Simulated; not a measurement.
# Yb3Ge6Pd6, a composed functional: a self-consistent calculation at fixed positions

Program: an electronic-structure code (development build), plane waves with its own PAW datasets. The cell is a slab in vacuum. It was generated, and needn't be a real material.

## Input

Lengths are in Å, energies in eV and positions fractional. Keys for the starting density, mixing and convergence are left out.

```yaml
crystal:
  lattice:
    - [4.320615, 0.0, 0.0]
    - [2.144253, 8.107045, 0.0]
    - [0.0, 0.0, 24.51951209]
  atoms:
    - { symbol: Yb, position: [0.029854, 0.005429, 0.34666269] }
    - { symbol: Yb, position: [0.828262, 0.445356, 0.44070893] }
    - { symbol: Yb, position: [0.594819, 0.842017, 0.5613271] }
    - { symbol: Ge, position: [0.345079, 0.334175, 0.35403729] }
    - { symbol: Ge, position: [0.110725, 0.737177, 0.46882389] }
    - { symbol: Ge, position: [0.963057, 0.142266, 0.571847] }
    - { symbol: Ge, position: [0.428351, 0.129787, 0.43526687] }
    - { symbol: Ge, position: [0.244654, 0.553128, 0.54054329] }
    - { symbol: Ge, position: [0.082509, 0.956914, 0.65333731] }
    - { symbol: Pd, position: [0.19922, 0.633427, 0.36337918] }
    - { symbol: Pd, position: [0.001611, 0.040172, 0.47653031] }
    - { symbol: Pd, position: [0.794794, 0.443093, 0.5850587] }
    - { symbol: Pd, position: [0.608789, 0.850034, 0.41213573] }
    - { symbol: Pd, position: [0.407149, 0.238001, 0.5284219] }
    - { symbol: Pd, position: [0.209693, 0.652155, 0.63927786] }
kpoints:
  mp_grid: { grid: [4, 3, 1], shift: [0.0, 0.5, 0.0] }
magnetization:
  spin_polarized: false
scf:
  occupations: { method: fermi_dirac }
  lower_state_search: "off"
hamiltonian:
  pseudopotentials: { kind: paw }
  xc: { exchange: { rpw86: 0.11, pbe: 0.89 }, correlation: lda }
efield:
  axis: 3
  dipole_correction: true
  amplitude: -0.035
basis:
  ecutwfc: 420
```

## Result

- Free energy: -109840.6349 eV per cell, -7322.7090 eV per atom (its zero depends on the PAW datasets)
- Energy extrapolated to zero smearing: -109840.3770 eV per cell
- Valence electrons: 264
- k-points at the start of the run: 7
- Spin: not polarised

Electrons near each atom are the smooth valence density's integral over a sphere (radii in Å: Yb 1.40, Ge 1.40, Pd 1.40). The spheres may overlap, only waves up to 11 Å⁻¹ are summed, and the values aren't ionic charges.

| Atom | Electrons |
|---|---|
| Yb 1 | 22.00 |
| Yb 2 | 21.99 |
| Yb 3 | 21.99 |
| Ge 4 | 12.89 |
| Ge 5 | 13.19 |
| Ge 6 | 13.17 |
| Ge 7 | 13.36 |
| Ge 8 | 13.19 |
| Ge 9 | 12.76 |
| Pd 10 | 17.23 |
| Pd 11 | 17.55 |
| Pd 12 | 17.30 |
| Pd 13 | 17.40 |
| Pd 14 | 17.46 |
| Pd 15 | 17.20 |

Long-wave Fourier components of the smooth valence density, as its integral over the cell times exp(-iG·r), in electrons:

| h k l | d, Å | Re | Im |
|---|---|---|---|
| 0 0 1 | 24.520 | -216 | -17.0 |
| 0 0 2 | 12.260 | 103 | 19.0 |
| 0 0 3 | 8.173 | 1.20 | -4.08 |
| 0 1 0 | 8.107 | 13.9 | 13.2 |
| 0 1 1 | 7.697 | -17.5 | -14.3 |
| 0 1 -1 | 7.697 | -0.19 | 0.59 |
| 0 1 2 | 6.762 | 7.55 | 3.07 |
| 0 1 -2 | 6.762 | -8.58 | -18.3 |
| 0 0 4 | 6.130 | -45.7 | -14.9 |
| 0 1 3 | 5.756 | 5.42 | 11.2 |
| 0 1 -3 | 5.756 | 1.38 | 28.4 |
| 0 0 5 | 4.904 | 32.0 | 22.3 |
| 0 1 4 | 4.889 | -8.25 | -17.8 |
| 0 1 -4 | 4.889 | 16.9 | -24.9 |

This state isn't known to be the ground state.
